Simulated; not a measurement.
# NiClO4Bi2, r2SCAN: a self-consistent calculation at fixed positions

Program: an electronic-structure code (development build), plane waves with its own PAW datasets. The cell is a known structure type with other elements put in, at an estimated volume. It was generated, and needn't be a real material.

## Input

Lengths are in Å, energies in eV and positions fractional. Keys for the starting density, mixing and convergence are left out.

```yaml
crystal:
  lattice:
    - [3.702185, 0.0, 0.0]
    - [0.0, 3.702185, 0.0]
    - [0.0, 0.0, 8.545428]
  atoms:
    - { symbol: Ni, position: [0.0, 0.0, 0.0] }
    - { symbol: Cl, position: [0.0, 0.0, 0.5] }
    - { symbol: O, position: [0.5, 0.0, 0.847] }
    - { symbol: O, position: [0.0, 0.5, 0.847] }
    - { symbol: O, position: [0.5, 0.0, 0.153] }
    - { symbol: O, position: [0.0, 0.5, 0.153] }
    - { symbol: Bi, position: [0.5, 0.5, 0.7191] }
    - { symbol: Bi, position: [0.5, 0.5, 0.2809] }
kpoints:
  mp_grid: { grid: [5, 5, 2], shift: [0.5, 0.5, 0.0] }
magnetization:
  spin_polarized: false
scf:
  occupations: { method: fermi_dirac }
  lower_state_search: "off"
hamiltonian:
  pseudopotentials: { kind: paw }
  xc: r2scan
basis:
  ecutwfc: 500
```

## Result

- Free energy: -34021.7853 eV per cell, -4252.7232 eV per atom (its zero depends on the PAW datasets)
- Energy extrapolated to zero smearing: -34021.6577 eV per cell
- Valence electrons: 79
- k-points at the start of the run: 12
- Spin: not polarised

Electrons near each atom are the smooth valence density's integral over a sphere (radii in Å: Ni 1.38, Cl 1.28, O 0.95, Bi 1.40). The spheres may overlap, only waves up to 11 Å⁻¹ are summed, and the values aren't ionic charges.

| Atom | Electrons |
|---|---|
| Ni 1 | 17.07 |
| Cl 2 | 6.25 |
| O 3 | 5.67 |
| O 4 | 5.67 |
| O 5 | 5.67 |
| O 6 | 5.67 |
| Bi 7 | 12.90 |
| Bi 8 | 12.90 |

Long-wave Fourier components of the smooth valence density, as its integral over the cell times exp(-iG·r), in electrons:

| h k l | d, Å | Re | Im |
|---|---|---|---|
| 0 0 1 | 8.545 | 18.8 | 0.00 |
| 0 0 2 | 4.273 | -6.11 | 0.00 |
| 0 1 0 | 3.702 | 0.23 | 0.00 |
| 1 0 0 | 3.702 | 0.23 | 0.00 |
| 0 1 1 | 3.397 | 13.6 | 0.00 |
| 0 1 -1 | 3.397 | 13.6 | 0.00 |
| 1 0 1 | 3.397 | 13.6 | 0.00 |
| 1 0 -1 | 3.397 | 13.6 | 0.00 |
| 0 0 3 | 2.849 | 1.46 | 0.00 |
| 0 1 2 | 2.798 | 29.6 | 0.00 |
| 0 1 -2 | 2.798 | 29.6 | 0.00 |
| 1 0 2 | 2.798 | 29.6 | 0.00 |
| 1 0 -2 | 2.798 | 29.6 | 0.00 |
| 1 1 0 | 2.618 | 12.6 | 0.00 |

This state isn't known to be the ground state.
